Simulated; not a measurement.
# B2Ni2Al8, a composed functional: a self-consistent calculation at fixed positions

Program: an electronic-structure code (development build), plane waves with its own PAW datasets. The cell is a known structure type with other elements put in, at an estimated volume. It was generated, and needn't be a real material.

## Input

Lengths are in Å, energies in eV and positions fractional. Keys for the starting density, mixing and convergence are left out.

```yaml
crystal:
  lattice:
    - [3.771487, 0.0, 0.0]
    - [1.885743, -7.175846, 0.0]
    - [0.0, 0.0, -6.088094]
  atoms:
    - { symbol: B, position: [0.38404, 0.23192, 0.75] }
    - { symbol: B, position: [0.61596, 0.76808, 0.25] }
    - { symbol: Ni, position: [0.72547, 0.54906, 0.75] }
    - { symbol: Ni, position: [0.27453, 0.45094, 0.25] }
    - { symbol: Al, position: [0.19004, 0.61992, 0.9473] }
    - { symbol: Al, position: [0.80996, 0.38008, 0.4473] }
    - { symbol: Al, position: [0.80996, 0.38008, 0.0527] }
    - { symbol: Al, position: [0.19004, 0.61992, 0.5527] }
    - { symbol: Al, position: [0.578, 0.844, 0.75] }
    - { symbol: Al, position: [0.422, 0.156, 0.25] }
    - { symbol: Al, position: [0.0, 0.0, 0.0] }
    - { symbol: Al, position: [0.0, 0.0, 0.5] }
kpoints:
  mp_grid: { grid: [5, 3, 3], shift: [0.5, 0.5, 0.0] }
magnetization:
  spin_polarized: false
scf:
  occupations: { method: fermi_dirac }
  lower_state_search: "off"
hamiltonian:
  pseudopotentials: { kind: paw }
  xc: { exchange: r2scan, correlation: pbe }
basis:
  ecutwfc: 500
```

## Result

- Free energy: -16317.8507 eV per cell, -1359.8209 eV per atom (its zero depends on the PAW datasets)
- Energy extrapolated to zero smearing: -16317.7773 eV per cell
- Valence electrons: 66
- k-points at the start of the run: 16
- Spin: not polarised

Electrons near each atom are the smooth valence density's integral over a sphere (radii in Å: B 1.15, Ni 1.38, Al 1.40). The spheres may overlap, only waves up to 11 Å⁻¹ are summed, and the values aren't ionic charges.

| Atom | Electrons |
|---|---|
| B 1 | 2.16 |
| B 2 | 2.16 |
| Ni 3 | 18.64 |
| Ni 4 | 18.64 |
| Al 5 | 2.74 |
| Al 6 | 2.74 |
| Al 7 | 2.74 |
| Al 8 | 2.74 |
| Al 9 | 2.50 |
| Al 10 | 2.50 |
| Al 11 | 2.12 |
| Al 12 | 2.12 |

Long-wave Fourier components of the smooth valence density, as its integral over the cell times exp(-iG·r), in electrons:

| h k l | d, Å | Re | Im |
|---|---|---|---|
| 0 1 0 | 7.176 | -31.6 | 0.00 |
| 0 1 1 | 4.642 | -9.49 | 0.00 |
| 0 1 -1 | 4.642 | 9.49 | 0.00 |
| 1 0 0 | 3.648 | -5.39 | 0.00 |
| 1 1 0 | 3.648 | -5.39 | 0.00 |
| 0 2 0 | 3.588 | 22.3 | 0.00 |
| 1 0 1 | 3.129 | -25.6 | 0.00 |
| 1 0 -1 | 3.129 | 25.6 | 0.00 |
| 1 1 1 | 3.129 | 25.6 | 0.00 |
| 1 1 -1 | 3.129 | -25.6 | 0.00 |
| 0 2 1 | 3.091 | 16.5 | 0.00 |
| 0 2 -1 | 3.091 | -16.5 | 0.00 |
| 0 0 2 | 3.044 | -28.6 | 0.00 |
| 1 2 0 | 2.962 | 12.7 | 0.00 |

This state isn't known to be the ground state.
